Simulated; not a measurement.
# Co, r2SCAN: a self-consistent calculation at fixed positions

Program: an electronic-structure code (development build), plane waves with its own PAW datasets. The system is an isolated atom, molecule or cluster in a periodic box.

## Input

Lengths are in Å, energies in eV and positions fractional. Keys for the starting density, mixing and convergence are left out.

```yaml
crystal:
  lattice:
    - [9.375801, 0.0, 0.0]
    - [0.0, 9.476759, 0.0]
    - [0.0, 0.0, 10.167605]
  atoms:
    - { symbol: Co, position: [0.386729, 0.461794, 0.378881] }
kpoints:
  mp_grid: { grid: [1, 1, 1], shift: [0.0, 0.0, 0.0] }
magnetization:
  spin_polarized: false
scf:
  occupations: { method: cold, width: 0.1968 }
  lower_state_search: "off"
hamiltonian:
  pseudopotentials: { kind: paw }
  xc: r2scan
basis:
  ecutwfc: 500
```

## Result

- Free energy: -5123.9014 eV per cell, -5123.9014 eV per atom (its zero depends on the PAW datasets)
- Energy extrapolated to zero smearing: -5123.8386 eV per cell
- Valence electrons: 17
- k-points at the start of the run: 1
- Spin: not polarised

Electrons near each atom are the smooth valence density's integral over a sphere (radii in Å: Co 1.39). The spheres may overlap, only waves up to 11 Å⁻¹ are summed, and the values aren't ionic charges.

| Atom | Electrons |
|---|---|
| Co 1 | 15.74 |

Long-wave Fourier components of the smooth valence density, as its integral over the cell times exp(-iG·r), in electrons:

| h k l | d, Å | Re | Im |
|---|---|---|---|
| 0 0 1 | 10.168 | -11.9 | -11.3 |
| 0 1 0 | 9.477 | -15.9 | -3.88 |
| 1 0 0 | 9.376 | -12.4 | -10.7 |
| 0 1 1 | 6.933 | 8.54 | 13.3 |
| 0 1 -1 | 6.933 | 13.7 | -7.88 |
| 1 0 1 | 6.893 | 1.55 | 15.7 |
| 1 0 -1 | 6.893 | 15.8 | -0.78 |
| 1 1 0 | 6.665 | 9.13 | 12.8 |
| 1 -1 0 | 6.665 | 14.0 | 7.15 |
| 1 1 1 | 5.574 | 2.16 | -15.1 |
| 1 1 -1 | 5.574 | -15.0 | -2.90 |
| 1 -1 1 | 5.574 | -5.07 | -14.4 |
| 1 -1 -1 | 5.574 | -14.7 | 4.36 |
| 0 0 2 | 5.084 | 0.73 | 15.0 |

This state isn't known to be the ground state.
